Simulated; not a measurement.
# O8Lu2V2, PBE: a self-consistent calculation at fixed positions

Program: an electronic-structure code (development build), plane waves with its own PAW datasets. The cell is strained, with displaced atoms. It was generated, and needn't be a real material.

## Input

Lengths are in Å, energies in eV and positions fractional. Keys for the starting density, mixing and convergence are left out.

```yaml
crystal:
  lattice:
    - [-3.48363316, 3.56935371, 2.95622535]
    - [3.57805535, -3.59534535, 3.09259061]
    - [3.43594478, 3.54765698, -2.98566015]
  atoms:
    - { symbol: O, position: [0.55384096, 0.35919333, 0.21624517] }
    - { symbol: O, position: [0.08761768, 0.39610772, 0.30182874] }
    - { symbol: O, position: [0.17962402, 0.37194797, 0.82929736] }
    - { symbol: O, position: [0.11663422, 0.81336445, 0.69685113] }
    - { symbol: O, position: [0.1959674, 0.88986309, 0.29132175] }
    - { symbol: O, position: [0.66350064, 0.47162208, 0.81032659] }
    - { symbol: O, position: [0.60527449, 0.91514529, 0.69294806] }
    - { symbol: O, position: [0.66944108, 0.86001229, 0.1883511] }
    - { symbol: Lu, position: [0.0058814, 0.99752097, 0.99845313] }
    - { symbol: Lu, position: [0.78391491, 0.26944625, 0.52081818] }
    - { symbol: V, position: [0.49472672, 0.4894498, 0.01285472] }
    - { symbol: V, position: [0.2466766, 0.73063372, 0.49397641] }
kpoints:
  mp_grid: { grid: [4, 4, 4], shift: [0.0, 0.5, 0.0] }
magnetization:
  spin_polarized: false
scf:
  occupations: { method: fermi_dirac }
  lower_state_search: "off"
hamiltonian:
  pseudopotentials: { kind: paw }
  xc: pbe
basis:
  ecutwfc: 420
```

## Result

- Free energy: -39842.7325 eV per cell, -3320.2277 eV per atom (its zero depends on the PAW datasets)
- Energy extrapolated to zero smearing: -39842.7325 eV per cell
- Valence electrons: 124
- k-points at the start of the run: 32
- Spin: not polarised

Electrons near each atom are the smooth valence density's integral over a sphere (radii in Å: O 0.95, Lu 1.40, V 1.40). The spheres may overlap, only waves up to 11 Å⁻¹ are summed, and the values aren't ionic charges.

| Atom | Electrons |
|---|---|
| O 1 | 5.81 |
| O 2 | 5.87 |
| O 3 | 5.94 |
| O 4 | 5.84 |
| O 5 | 5.71 |
| O 6 | 5.77 |
| O 7 | 5.77 |
| O 8 | 5.73 |
| Lu 9 | 22.98 |
| Lu 10 | 22.92 |
| V 11 | 15.82 |
| V 12 | 15.67 |

Long-wave Fourier components of the smooth valence density, as its integral over the cell times exp(-iG·r), in electrons:

| h k l | d, Å | Re | Im |
|---|---|---|---|
| 1 -1 0 | 5.028 | 0.21 | 1.31 |
| 0 0 1 | 4.962 | 1.16 | 0.95 |
| 0 1 0 | 4.650 | 4.29 | -7.55 |
| 0 1 -1 | 4.626 | 8.92 | 6.83 |
| 1 0 0 | 4.590 | 12.8 | 6.92 |
| 1 0 -1 | 4.511 | 6.33 | -9.06 |
| 1 -1 1 | 3.558 | 59.6 | -5.67 |
| 1 -1 -1 | 3.506 | 59.7 | -0.29 |
| 1 1 -1 | 3.023 | -0.78 | 4.17 |
| 1 -2 1 | 2.847 | 4.06 | 2.89 |
| 1 -2 0 | 2.838 | 3.94 | -3.94 |
| 0 1 1 | 2.806 | 7.61 | 4.30 |
| 1 0 1 | 2.805 | -1.26 | -4.45 |
| 2 -1 0 | 2.797 | -1.59 | -3.91 |

This state isn't known to be the ground state.
